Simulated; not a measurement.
# In2Na2, a composed functional: a self-consistent calculation at fixed positions

Program: an electronic-structure code (development build), plane waves with its own PAW datasets. The cell matches entry 1538895 of the Crystallography Open Database, at 1.048 times its volume per atom.

## Input

Lengths are in Å, energies in eV and positions fractional. Keys for the starting density, mixing and convergence are left out.

```yaml
crystal:
  lattice:
    - [0.0, 3.724144, 3.724144]
    - [3.724144, 0.0, 3.724144]
    - [3.724144, 3.724144, 0.0]
  atoms:
    - { symbol: In, position: [0.0, 0.0, 0.0] }
    - { symbol: In, position: [0.25, 0.25, 0.25] }
    - { symbol: Na, position: [0.5, 0.5, 0.5] }
    - { symbol: Na, position: [0.75, 0.75, 0.75] }
kpoints:
  mp_grid: { grid: [3, 3, 3], shift: [0, 0, 0] }
magnetization:
  spin_polarized: false
scf:
  occupations: { method: fermi_dirac }
hamiltonian:
  pseudopotentials: { kind: paw }
  xc:
    exchange: pbe
    correlation: pbe
    exx: { coeff: 0.458, omega: 0.226 }
basis:
  ecutwfc: 420
```

## Result

The hybrid ran on the mesh above. Its free energy and density were then corrected to a 4×4×4 mesh, by adding the change that a PBE run showed between the two meshes.

- Free energy: -14183.8429 eV per cell, -3545.9607 eV per atom (its zero depends on the PAW datasets)
- Valence electrons: 44
- k-points at the start of the run: 4
- Spin: not polarised

Electrons near each atom are the smooth valence density's integral over a sphere (radii in Å: In 1.40, Na 1.40). The spheres may overlap, only waves up to 11 Å⁻¹ are summed, and the values aren't ionic charges.

| Atom | Electrons |
|---|---|
| In 1 | 11.37 |
| In 2 | 11.37 |
| Na 3 | 8.26 |
| Na 4 | 8.26 |

Long-wave Fourier components of the smooth valence density, as its integral over the cell times exp(-iG·r), in electrons:

| h k l | d, Å | Re | Im |
|---|---|---|---|
| 0 0 1 | 4.300 | 2.29 | -2.29 |
| 0 1 0 | 4.300 | 2.29 | -2.29 |
| 1 0 0 | 4.300 | 2.29 | -2.29 |
| 1 1 1 | 4.300 | 2.29 | 2.29 |
| 0 1 -1 | 2.633 | 25.8 | 0.00 |
| 1 0 -1 | 2.633 | 25.8 | 0.00 |
| 1 1 2 | 2.633 | 25.8 | 0.00 |
| 1 2 1 | 2.633 | 25.8 | 0.00 |
| 1 -1 0 | 2.633 | 25.8 | 0.00 |
| 2 1 1 | 2.633 | 25.8 | 0.00 |
| 1 1 -1 | 2.246 | -0.30 | 0.30 |
| 1 2 0 | 2.246 | -0.30 | -0.30 |
| 2 1 0 | 2.246 | -0.30 | -0.30 |
| 2 2 1 | 2.246 | -0.30 | 0.30 |

This state isn't known to be the ground state.
